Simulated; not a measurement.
# Ga4Cl8H4, r2SCAN: a self-consistent calculation at fixed positions

Program: an electronic-structure code (development build), plane waves with its own PAW datasets. The cell matches entry 4318449 of the Crystallography Open Database, at 0.996 times its volume per atom.

## Input

Lengths are in Å, energies in eV and positions fractional. Keys for the starting density, mixing and convergence are left out.

```yaml
crystal:
  lattice:
    - [6.194634, 0.0, 0.0]
    - [3.097317, -5.958472, 0.0]
    - [0.606609, 0.0, -9.867098]
  atoms:
    - { symbol: Ga, position: [0.32971, 0.73732, 0.42199] }
    - { symbol: Ga, position: [0.93297, 0.73732, 0.07801] }
    - { symbol: Ga, position: [0.67029, 0.26268, 0.57801] }
    - { symbol: Ga, position: [0.06703, 0.26268, 0.92199] }
    - { symbol: Cl, position: [0.96452, 0.77844, 0.41871] }
    - { symbol: Cl, position: [0.25704, 0.77844, 0.08129] }
    - { symbol: Cl, position: [0.03548, 0.22156, 0.58129] }
    - { symbol: Cl, position: [0.74296, 0.22156, 0.91871] }
    - { symbol: Cl, position: [0.43754, 0.63738, 0.643] }
    - { symbol: Cl, position: [0.92508, 0.63738, 0.857] }
    - { symbol: Cl, position: [0.56246, 0.36262, 0.357] }
    - { symbol: Cl, position: [0.07492, 0.36262, 0.143] }
    - { symbol: H, position: [0.418, 0.88, 0.367] }
    - { symbol: H, position: [0.702, 0.88, 0.133] }
    - { symbol: H, position: [0.582, 0.12, 0.633] }
    - { symbol: H, position: [0.298, 0.12, 0.867] }
kpoints:
  mp_grid: { grid: [4, 3, 2], shift: [0.0, 0.5, 0.5] }
magnetization:
  spin_polarized: false
scf:
  occupations: { method: fermi_dirac }
  lower_state_search: "off"
hamiltonian:
  pseudopotentials: { kind: paw }
  xc: r2scan
basis:
  ecutwfc: 500
```

## Result

- Free energy: -23906.5534 eV per cell, -1494.1596 eV per atom (its zero depends on the PAW datasets)
- Energy extrapolated to zero smearing: -23906.5534 eV per cell
- Valence electrons: 112
- k-points at the start of the run: 12
- Spin: not polarised

Electrons near each atom are the smooth valence density's integral over a sphere (radii in Å: Ga 1.40, Cl 1.28, H 0.66). The spheres may overlap, only waves up to 11 Å⁻¹ are summed, and the values aren't ionic charges.

| Atom | Electrons |
|---|---|
| Ga 1 | 12.47 |
| Ga 2 | 12.47 |
| Ga 3 | 12.47 |
| Ga 4 | 12.47 |
| Cl 5 | 6.27 |
| Cl 6 | 6.27 |
| Cl 7 | 6.27 |
| Cl 8 | 6.27 |
| Cl 9 | 6.27 |
| Cl 10 | 6.27 |
| Cl 11 | 6.27 |
| Cl 12 | 6.27 |
| H 13 | 0.76 |
| H 14 | 0.76 |
| H 15 | 0.76 |
| H 16 | 0.76 |

Long-wave Fourier components of the smooth valence density, as its integral over the cell times exp(-iG·r), in electrons:

| h k l | d, Å | Re | Im |
|---|---|---|---|
| 0 1 0 | 5.958 | -12.0 | 0.00 |
| 1 0 0 | 5.488 | 17.9 | 0.00 |
| 1 1 0 | 5.488 | 17.9 | 0.00 |
| 0 1 1 | 5.101 | 20.0 | 0.00 |
| 0 1 -1 | 5.101 | -20.0 | 0.00 |
| 0 0 2 | 4.934 | 30.5 | 0.00 |
| 1 0 1 | 4.911 | 21.0 | 0.00 |
| 1 1 1 | 4.911 | -21.0 | 0.00 |
| 1 0 -1 | 4.689 | 38.2 | 0.00 |
| 1 1 -1 | 4.689 | -38.2 | 0.00 |
| 0 1 2 | 3.800 | 2.22 | 0.00 |
| 0 1 -2 | 3.800 | 2.22 | 0.00 |
| 1 0 2 | 3.773 | 16.5 | 0.00 |
| 1 1 2 | 3.773 | 16.5 | 0.00 |

This state isn't known to be the ground state.
